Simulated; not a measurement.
# I4La4, PBE: a self-consistent calculation at fixed positions

Program: an electronic-structure code (development build), plane waves with its own PAW datasets. The cell is disordered. It was generated, and needn't be a real material.

## Input

Lengths are in Å, energies in eV and positions fractional. Keys for the starting density, mixing and convergence are left out.

```yaml
crystal:
  lattice:
    - [5.907048, -0.629789, -1.011537]
    - [0.72565, 6.652764, -0.087611]
    - [-0.579885, -0.630993, 7.139305]
  atoms:
    - { symbol: I, position: [0.937906, 0.189941, 0.840484] }
    - { symbol: I, position: [0.140076, 0.591877, 0.064975] }
    - { symbol: I, position: [0.65678, 0.718032, 0.996454] }
    - { symbol: I, position: [0.601067, 0.04542, 0.503545] }
    - { symbol: La, position: [0.036384, 0.759298, 0.648073] }
    - { symbol: La, position: [0.4498, 0.260459, 0.884985] }
    - { symbol: La, position: [0.487708, 0.51925, 0.468838] }
    - { symbol: La, position: [0.941664, 0.263127, 0.294462] }
kpoints:
  mp_grid: { grid: [3, 3, 3], shift: [0.5, 0.0, 0.0] }
magnetization:
  spin_polarized: false
scf:
  occupations: { method: fermi_dirac }
  lower_state_search: "off"
hamiltonian:
  pseudopotentials: { kind: paw }
  xc: pbe
basis:
  ecutwfc: 420
```

## Result

- Free energy: -55054.3465 eV per cell, -6881.7933 eV per atom (its zero depends on the PAW datasets)
- Energy extrapolated to zero smearing: -55054.1813 eV per cell
- Valence electrons: 112
- k-points at the start of the run: 14
- Spin: not polarised

Electrons near each atom are the smooth valence density's integral over a sphere (radii in Å: I 1.40, La 1.40). The spheres may overlap, only waves up to 11 Å⁻¹ are summed, and the values aren't ionic charges.

| Atom | Electrons |
|---|---|
| I 1 | 15.30 |
| I 2 | 15.23 |
| I 3 | 15.11 |
| I 4 | 15.21 |
| La 5 | 8.23 |
| La 6 | 8.30 |
| La 7 | 8.30 |
| La 8 | 8.25 |

Long-wave Fourier components of the smooth valence density, as its integral over the cell times exp(-iG·r), in electrons:

| h k l | d, Å | Re | Im |
|---|---|---|---|
| 0 0 1 | 6.943 | 12.4 | 10.1 |
| 0 1 0 | 6.651 | -5.18 | -2.89 |
| 1 0 0 | 5.854 | 2.54 | 12.9 |
| 1 0 -1 | 5.114 | 18.0 | -7.39 |
| 0 1 -1 | 5.094 | -22.8 | -2.46 |
| 0 1 1 | 4.557 | -10.8 | 19.4 |
| 1 -1 0 | 4.443 | -7.88 | 21.0 |
| 1 1 0 | 4.347 | -1.07 | 10.7 |
| 1 1 -1 | 4.183 | -4.59 | -14.7 |
| 1 0 1 | 4.029 | 9.28 | -0.95 |
| 1 -1 -1 | 3.937 | 5.17 | 0.51 |
| 1 -1 1 | 3.574 | 12.2 | 13.2 |
| 0 0 2 | 3.472 | 25.3 | 6.59 |
| 1 0 -2 | 3.356 | -13.8 | 10.7 |

This state isn't known to be the ground state.
